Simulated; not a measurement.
# Nb2Ti2O8, r2SCAN: a self-consistent calculation at fixed positions

Program: an electronic-structure code (development build), plane waves with its own PAW datasets. The cell is a known structure type with other elements put in, at an estimated volume. It was generated, and needn't be a real material.

## Input

Lengths are in Å, energies in eV and positions fractional. Keys for the starting density, mixing and convergence are left out.

```yaml
crystal:
  lattice:
    - [0.0, 3.74431644, 0.0]
    - [6.01658862, -1.87215822, 0.0]
    - [1.94851234, 0.0, -6.09080011]
  atoms:
    - { symbol: Nb, position: [0.1055, 0.211, 0.7673] }
    - { symbol: Nb, position: [0.8945, 0.789, 0.2327] }
    - { symbol: Ti, position: [0.1996, 0.3992, 0.1824] }
    - { symbol: Ti, position: [0.8004, 0.6008, 0.8176] }
    - { symbol: O, position: [0.141, 0.282, 0.474] }
    - { symbol: O, position: [0.859, 0.718, 0.526] }
    - { symbol: O, position: [0.262, 0.524, 0.86] }
    - { symbol: O, position: [0.738, 0.476, 0.14] }
    - { symbol: O, position: [0.058, 0.116, 0.134] }
    - { symbol: O, position: [0.942, 0.884, 0.866] }
    - { symbol: O, position: [0.64, 0.28, 0.8] }
    - { symbol: O, position: [0.36, 0.72, 0.2] }
kpoints:
  mp_grid: { grid: [5, 3, 3], shift: [0.0, 0.5, 0.5] }
magnetization:
  spin_polarized: false
scf:
  occupations: { method: gaussian, width: 0.0343 }
  lower_state_search: "off"
hamiltonian:
  pseudopotentials: { kind: paw }
  xc: r2scan
basis:
  ecutwfc: 500
```

## Result

- Free energy: -18698.4562 eV per cell, -1558.2047 eV per atom (its zero depends on the PAW datasets)
- Energy extrapolated to zero smearing: -18698.4538 eV per cell
- Valence electrons: 98
- k-points at the start of the run: 23
- Spin: not polarised

Electrons near each atom are the smooth valence density's integral over a sphere (radii in Å: Nb 1.40, Ti 1.40, O 0.95). The spheres may overlap, only waves up to 11 Å⁻¹ are summed, and the values aren't ionic charges.

| Atom | Electrons |
|---|---|
| Nb 1 | 12.46 |
| Nb 2 | 12.46 |
| Ti 3 | 12.75 |
| Ti 4 | 12.75 |
| O 5 | 5.91 |
| O 6 | 5.91 |
| O 7 | 5.93 |
| O 8 | 5.93 |
| O 9 | 5.92 |
| O 10 | 5.92 |
| O 11 | 5.93 |
| O 12 | 5.93 |

Long-wave Fourier components of the smooth valence density, as the integral over the cell of the density times exp(-iG·r), in electrons:

| h k l | d, Å | Re | Im |
|---|---|---|---|
| 0 0 1 | 6.091 | 17.8 | 0.00 |
| 0 1 0 | 5.731 | -18.2 | 0.00 |
| 0 1 1 | 5.003 | 4.48 | 0.00 |
| 0 1 -1 | 3.655 | -13.1 | 0.00 |
| 1 0 0 | 3.559 | 25.7 | 0.00 |
| 1 -1 0 | 3.559 | 25.7 | 0.00 |
| 1 0 1 | 3.208 | -6.96 | 0.00 |
| 1 -1 -1 | 3.208 | -6.96 | 0.00 |
| 0 1 2 | 3.111 | 2.30 | 0.00 |
| 0 0 2 | 3.045 | -24.2 | 0.00 |
| 0 2 1 | 2.964 | 23.6 | 0.00 |
| 1 0 -1 | 2.954 | 8.23 | 0.00 |
| 1 -1 1 | 2.954 | 8.23 | 0.00 |
| 0 2 0 | 2.865 | -13.9 | 0.00 |

This state isn't known to be the ground state.
